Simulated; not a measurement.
# Sm2Ni4Si4, PBE: a self-consistent calculation at fixed positions

Program: an electronic-structure code (development build), plane waves with its own PAW datasets. The cell is a slab in vacuum. It was generated, and needn't be a real material.

## Input

Lengths are in Å, energies in eV and positions fractional. Keys for the starting density, mixing and convergence are left out.

```yaml
crystal:
  lattice:
    - [3.954195, 0.0, 0.0]
    - [-2.085684, 5.107671, 0.0]
    - [0.0, 0.0, 14.687244]
  atoms:
    - { symbol: Sm, position: [0.036145, 0.926168, 0.033433] }
    - { symbol: Sm, position: [0.853125, 0.655626, 0.288656] }
    - { symbol: Ni, position: [0.720117, 0.381854, 0.087717] }
    - { symbol: Ni, position: [0.478101, 0.065999, 0.35036] }
    - { symbol: Ni, position: [0.085592, 0.226023, 0.22042] }
    - { symbol: Ni, position: [0.908533, 0.927585, 0.487027] }
    - { symbol: Si, position: [0.235275, 0.500244, 0.125612] }
    - { symbol: Si, position: [0.179861, 0.30411, 0.380464] }
    - { symbol: Si, position: [0.506557, 0.978282, 0.194848] }
    - { symbol: Si, position: [0.39741, 0.756657, 0.426988] }
kpoints:
  mp_grid: { grid: [5, 4, 1], shift: [0.0, 0.5, 0.0] }
magnetization:
  spin_polarized: false
scf:
  occupations: { method: fermi_dirac }
  lower_state_search: "off"
hamiltonian:
  pseudopotentials: { kind: paw }
  xc: pbe
basis:
  ecutwfc: 420
```

## Result

- Free energy: -42382.6103 eV per cell, -4238.2610 eV per atom (its zero depends on the PAW datasets)
- Energy extrapolated to zero smearing: -42381.7646 eV per cell
- Valence electrons: 120
- k-points at the start of the run: 10
- Spin: not polarised

Electrons near each atom are the smooth valence density's integral over a sphere (radii in Å: Sm 1.40, Ni 1.38, Si 1.40). The spheres may overlap, only waves up to 11 Å⁻¹ are summed, and the values aren't ionic charges.

| Atom | Electrons |
|---|---|
| Sm 1 | 13.70 |
| Sm 2 | 13.84 |
| Ni 3 | 17.97 |
| Ni 4 | 18.24 |
| Ni 5 | 18.18 |
| Ni 6 | 17.51 |
| Si 7 | 4.36 |
| Si 8 | 3.63 |
| Si 9 | 3.61 |
| Si 10 | 4.13 |

Long-wave Fourier components of the smooth valence density, as its integral over the cell times exp(-iG·r), in electrons:

| h k l | d, Å | Re | Im |
|---|---|---|---|
| 0 0 1 | 14.687 | -0.62 | -71.5 |
| 0 0 2 | 7.344 | 3.50 | -1.26 |
| 0 1 0 | 5.108 | 22.9 | -9.99 |
| 0 0 3 | 4.896 | 5.07 | -14.6 |
| 0 1 1 | 4.824 | -35.9 | -18.0 |
| 0 1 -1 | 4.824 | -5.82 | -7.98 |
| 0 1 2 | 4.193 | 3.24 | 33.4 |
| 0 1 -2 | 4.193 | 26.8 | -2.83 |
| 1 -1 0 | 3.713 | 13.1 | -19.0 |
| 0 0 4 | 3.672 | 13.2 | -18.5 |
| 1 0 0 | 3.661 | 21.6 | 14.7 |
| 1 -1 1 | 3.600 | -15.1 | -10.2 |
| 1 -1 -1 | 3.600 | 3.60 | -10.7 |
| 1 0 1 | 3.552 | 8.71 | -6.00 |

This state isn't known to be the ground state.
